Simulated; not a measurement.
# Rh2O3, a composed functional: a self-consistent calculation at fixed positions

Program: an electronic-structure code (development build), plane waves with its own PAW datasets. The cell is a known structure type with other elements put in, at an estimated volume. It was generated, and needn't be a real material.

## Input

Lengths are in Å, energies in eV and positions fractional. Keys for the starting density, mixing and convergence are left out.

```yaml
crystal:
  lattice:
    - [3.19606843, 0.0, 0.0]
    - [-1.59803422, 2.76787771, 0.0]
    - [0.0, 0.0, 4.99179824]
  atoms:
    - { symbol: Rh, position: [0.3333, 0.6667, 0.25], spin: 1.0 }
    - { symbol: Rh, position: [0.6667, 0.3333, 0.75], spin: 1.0 }
    - { symbol: O, position: [0.25, 0.25, 0.0] }
    - { symbol: O, position: [0.75, 0.0, 0.0] }
    - { symbol: O, position: [0.0, 0.75, 0.0] }
kpoints:
  mp_grid: { grid: [6, 6, 4], shift: [0, 0, 0] }
magnetization:
  spin_polarized: true
scf:
  occupations: { method: fermi_dirac }
hamiltonian:
  pseudopotentials: { kind: paw }
  xc: { exchange: pbe, correlation: pbe, exx: { coeff: 0.295 } }
basis:
  ecutwfc: 420
```

## Result

- Free energy: -14482.7613 eV per cell, -2896.5523 eV per atom (its zero depends on the PAW datasets)
- Energy extrapolated to zero smearing: -14482.7558 eV per cell
- Valence electrons: 52
- k-points at the start of the run: 47
- Spin: collinear
- Total spin moment of the cell: about 1.8 μB

Electrons near each atom are the smooth valence density's integral over a sphere (radii in Å: Rh 1.40, O 0.95). The spheres may overlap, only waves up to 11 Å⁻¹ are summed, and the values aren't ionic charges. The spin moments are the program's own, from other spheres that don't overlap.

| Atom | Electrons | Spin moment, μB |
|---|---|---|
| Rh 1 | 18.04 | 0.43 |
| Rh 2 | 18.04 | 0.43 |
| O 3 | 6.60 | 0.12 |
| O 4 | 6.60 | 0.12 |
| O 5 | 6.60 | 0.12 |

Long-wave Fourier components of the smooth valence density, as the integral over the cell of the density times exp(-iG·r), in electrons:

| h k l | d, Å | Re | Im |
|---|---|---|---|
| 0 0 1 | 4.992 | 15.6 | 0.00 |
| 0 1 0 | 2.768 | -6.00 | 0.00 |
| 1 0 0 | 2.768 | -6.00 | 0.00 |
| 1 -1 0 | 2.768 | -6.01 | 0.00 |
| 0 0 2 | 2.496 | -6.98 | 0.00 |
| 0 1 1 | 2.421 | 18.4 | 0.00 |
| 0 1 -1 | 2.421 | -11.6 | 0.00 |
| 1 0 1 | 2.421 | -11.6 | 0.00 |
| 1 0 -1 | 2.421 | 18.4 | 0.00 |
| 1 -1 1 | 2.421 | 18.4 | 0.00 |
| 1 -1 -1 | 2.421 | -11.5 | 0.00 |
| 0 1 2 | 1.854 | 8.74 | 0.00 |
| 0 1 -2 | 1.854 | 8.40 | 0.00 |
| 1 0 2 | 1.854 | 8.40 | 0.00 |

This state isn't known to be the ground state.
